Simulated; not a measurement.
# N2In2, HSE06 with spin-orbit coupling: a self-consistent calculation at fixed positions

Program: an electronic-structure code (development build), plane waves with its own PAW datasets. The cell is a known structure type with other elements put in, at an estimated volume. It was generated, and needn't be a real material.

## Input

Lengths are in Å, energies in eV and positions fractional. Keys for the starting density, mixing and convergence are left out.

```yaml
crystal:
  lattice:
    - [4.333393, 0.0, 0.0]
    - [0.0, 4.333393, 0.0]
    - [0.0, 0.0, 3.708646]
  atoms:
    - { symbol: "N", position: [0.5, 0.5, 0.0] }
    - { symbol: In, position: [0.0, 0.5, 0.5] }
    - { symbol: In, position: [0.5, 0.0, 0.5] }
    - { symbol: "N", position: [0.0, 0.0, 0.0] }
kpoints:
  mp_grid: { grid: [3, 3, 3], shift: [0, 0, 0] }
magnetization:
  noncollinear: true
  spin_orbit: true
scf:
  occupations: { method: fermi_dirac }
hamiltonian:
  pseudopotentials: { kind: paw_fr }
  xc: hse06
basis:
  ecutwfc: 420
```

## Result

The hybrid ran on the mesh above. Its free energy and density were then corrected to a 4×4×5 mesh, by adding the change that a PBE run showed between the two meshes.

- Free energy: -11959.0312 eV per cell, -2989.7578 eV per atom (its zero depends on the PAW datasets)
- Valence electrons: 36
- k-points at the start of the run: 6
- Spin: spinor wavefunctions, with every site's spin moment under 0.01 μB

Electrons near each atom are the smooth valence density's integral over a sphere (radii in Å: N 1.02, In 1.40). The spheres may overlap, only waves up to 11 Å⁻¹ are summed, and the values aren't ionic charges.

| Atom | Electrons |
|---|---|
| N 1 | 4.33 |
| In 2 | 11.15 |
| In 3 | 11.15 |
| N 4 | 4.33 |

Long-wave Fourier components of the smooth valence density, as the integral over the cell of the density times exp(-iG·r), in electrons:

| h k l | d, Å | Re | Im |
|---|---|---|---|
| 0 0 1 | 3.709 | -9.71 | 0.00 |
| 1 1 0 | 3.064 | -8.44 | 0.00 |
| 1 -1 0 | 3.064 | -8.44 | 0.00 |
| 1 1 1 | 2.362 | 16.9 | 0.00 |
| 1 1 -1 | 2.362 | 16.9 | 0.00 |
| 1 -1 1 | 2.362 | 16.9 | 0.00 |
| 1 -1 -1 | 2.362 | 16.9 | 0.00 |
| 0 2 0 | 2.167 | 15.0 | 0.00 |
| 2 0 0 | 2.167 | 15.0 | 0.00 |
| 0 2 1 | 1.871 | -5.46 | 0.00 |
| 0 2 -1 | 1.871 | -5.46 | 0.00 |
| 2 0 1 | 1.871 | -5.46 | 0.00 |
| 2 0 -1 | 1.871 | -5.46 | 0.00 |
| 0 0 2 | 1.854 | 11.8 | 0.00 |

A later search on this cell and these settings reached a state 147 meV per atom lower, so the state above isn't the ground state.
